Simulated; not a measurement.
# P2Co2S6, r2SCAN: a self-consistent calculation at fixed positions

Program: an electronic-structure code (development build), plane waves with its own PAW datasets. The cell is a known structure type with other elements put in, then strained and with its atoms displaced. It was generated, and needn't be a real material.

## Input

Lengths are in Å, energies in eV and positions fractional. Keys for the starting density, mixing and convergence are left out.

```yaml
crystal:
  lattice:
    - [6.009986, 0.005821, 0.003573]
    - [-2.999951, 5.215602, -0.007032]
    - [-2.999549, 1.730213, 6.374752]
  atoms:
    - { symbol: P, position: [0.547167, 0.431045, 0.667836] }
    - { symbol: Co, position: [0.834903, 0.178063, 0.502088] }
    - { symbol: Co, position: [0.159789, 0.835611, 0.491509] }
    - { symbol: S, position: [0.577573, 0.060074, 0.745031] }
    - { symbol: S, position: [0.937241, 0.776157, 0.735731] }
    - { symbol: S, position: [0.232134, 0.433234, 0.73709] }
    - { symbol: P, position: [0.437038, 0.553482, 0.332549] }
    - { symbol: S, position: [0.404342, 0.91656, 0.239611] }
    - { symbol: S, position: [0.074906, 0.25463, 0.237045] }
    - { symbol: S, position: [0.752139, 0.583771, 0.243046] }
kpoints:
  mp_grid: { grid: [4, 4, 3], shift: [0.0, 0.0, 0.0] }
magnetization:
  spin_polarized: false
scf:
  occupations: { method: tetrahedron }
  lower_state_search: "off"
hamiltonian:
  pseudopotentials: { kind: paw }
  xc: r2scan
basis:
  ecutwfc: 500
```

## Result

- Free energy: -17217.3301 eV per cell, -1721.7330 eV per atom (its zero depends on the PAW datasets)
- Valence electrons: 80
- k-points at the start of the run: 26
- Spin: not polarised

Electrons near each atom are the smooth valence density's integral over a sphere (radii in Å: P 1.39, Co 1.39, S 1.32). The spheres may overlap, only waves up to 11 Å⁻¹ are summed, and the values aren't ionic charges.

| Atom | Electrons |
|---|---|
| P 1 | 5.01 |
| Co 2 | 16.26 |
| Co 3 | 16.31 |
| S 4 | 5.30 |
| S 5 | 5.24 |
| S 6 | 5.31 |
| P 7 | 5.27 |
| S 8 | 5.34 |
| S 9 | 5.35 |
| S 10 | 5.31 |

Long-wave Fourier components of the smooth valence density, as its integral over the cell times exp(-iG·r), in electrons:

| h k l | d, Å | Re | Im |
|---|---|---|---|
| 0 0 1 | 6.378 | -35.2 | -0.67 |
| 0 1 0 | 5.037 | 8.83 | 0.05 |
| 1 0 0 | 5.029 | 10.6 | -0.77 |
| 1 -1 -1 | 5.019 | 10.6 | 1.10 |
| 0 1 1 | 4.577 | -8.96 | 1.12 |
| 1 0 -1 | 4.577 | -10.6 | -0.03 |
| 1 -1 0 | 4.575 | -11.2 | -0.15 |
| 0 1 -1 | 3.530 | -12.1 | -0.04 |
| 1 0 1 | 3.525 | -13.8 | -0.27 |
| 1 -1 -2 | 3.518 | -13.6 | -0.65 |
| 0 0 2 | 3.189 | 7.38 | -1.17 |
| 1 -1 1 | 3.086 | 11.9 | 0.79 |
| 1 0 -2 | 3.085 | 12.2 | 0.59 |
| 0 1 2 | 3.083 | 10.7 | -0.48 |

This state isn't known to be the ground state.
